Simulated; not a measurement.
# TlCs2F6Bi, r2SCAN: a self-consistent calculation at fixed positions

Program: an electronic-structure code (development build), plane waves with its own PAW datasets. The cell is disordered. It was generated, and needn't be a real material.

## Input

Lengths are in Å, energies in eV and positions fractional. Keys for the starting density, mixing and convergence are left out.

```yaml
crystal:
  lattice:
    - [5.879159, -0.458863, 0.382181]
    - [-0.26456, 7.145144, 0.361984]
    - [-1.124312, -0.88968, 5.833782]
  atoms:
    - { symbol: Tl, position: [0.695519, 0.563327, 0.110661] }
    - { symbol: Cs, position: [0.605835, 0.062447, 0.214736] }
    - { symbol: Cs, position: [0.041649, 0.799291, 0.717637] }
    - { symbol: F, position: [0.4664, 0.7212, 0.471942] }
    - { symbol: F, position: [0.542524, 0.97719, 0.698602] }
    - { symbol: F, position: [0.540943, 0.599736, 0.725996] }
    - { symbol: F, position: [0.268694, 0.212265, 0.860487] }
    - { symbol: F, position: [0.170302, 0.77341, 0.229208] }
    - { symbol: F, position: [0.607517, 0.459205, 0.470437] }
    - { symbol: Bi, position: [0.876877, 0.292875, 0.769545] }
kpoints:
  mp_grid: { grid: [3, 3, 3], shift: [0.0, 0.0, 0.0] }
magnetization:
  spin_polarized: false
scf:
  occupations: { method: methfessel_paxton, width: 0.103 }
  lower_state_search: "off"
hamiltonian:
  pseudopotentials: { kind: paw }
  xc: r2scan
basis:
  ecutwfc: 500
```

## Result

- Free energy: -40095.6913 eV per cell, -4009.5691 eV per atom (its zero depends on the PAW datasets)
- Energy extrapolated to zero smearing: -40095.6923 eV per cell
- Valence electrons: 88
- k-points at the start of the run: 14
- Spin: not polarised

Electrons near each atom are the smooth valence density's integral over a sphere (radii in Å: Tl 1.40, Cs 1.40, F 0.96, Bi 1.40). The spheres may overlap, only waves up to 11 Å⁻¹ are summed, and the values aren't ionic charges.

| Atom | Electrons |
|---|---|
| Tl 1 | 11.10 |
| Cs 2 | 6.68 |
| Cs 3 | 6.67 |
| F 4 | 6.53 |
| F 5 | 6.59 |
| F 6 | 6.60 |
| F 7 | 6.62 |
| F 8 | 6.61 |
| F 9 | 6.64 |
| Bi 10 | 12.49 |

Long-wave Fourier components of the smooth valence density, as its integral over the cell times exp(-iG·r), in electrons:

| h k l | d, Å | Re | Im |
|---|---|---|---|
| 0 1 0 | 7.075 | -9.00 | 6.10 |
| 0 0 1 | 5.936 | -1.32 | 14.3 |
| 1 0 0 | 5.828 | -16.0 | 14.3 |
| 0 1 -1 | 4.804 | -12.6 | -10.7 |
| 1 -1 0 | 4.796 | -3.63 | -5.85 |
| 1 0 -1 | 4.442 | 11.1 | -4.31 |
| 0 1 1 | 4.328 | 13.7 | -6.15 |
| 1 1 0 | 4.250 | 10.2 | -20.5 |
| 1 0 1 | 3.924 | 9.25 | 3.54 |
| 1 -1 -1 | 3.787 | 12.7 | -8.73 |
| 1 1 -1 | 3.738 | -18.3 | 5.38 |
| 1 -1 1 | 3.677 | -6.81 | -5.65 |
| 0 2 0 | 3.538 | -6.54 | -5.53 |
| 1 1 1 | 3.229 | -1.95 | -4.28 |

This state isn't known to be the ground state.
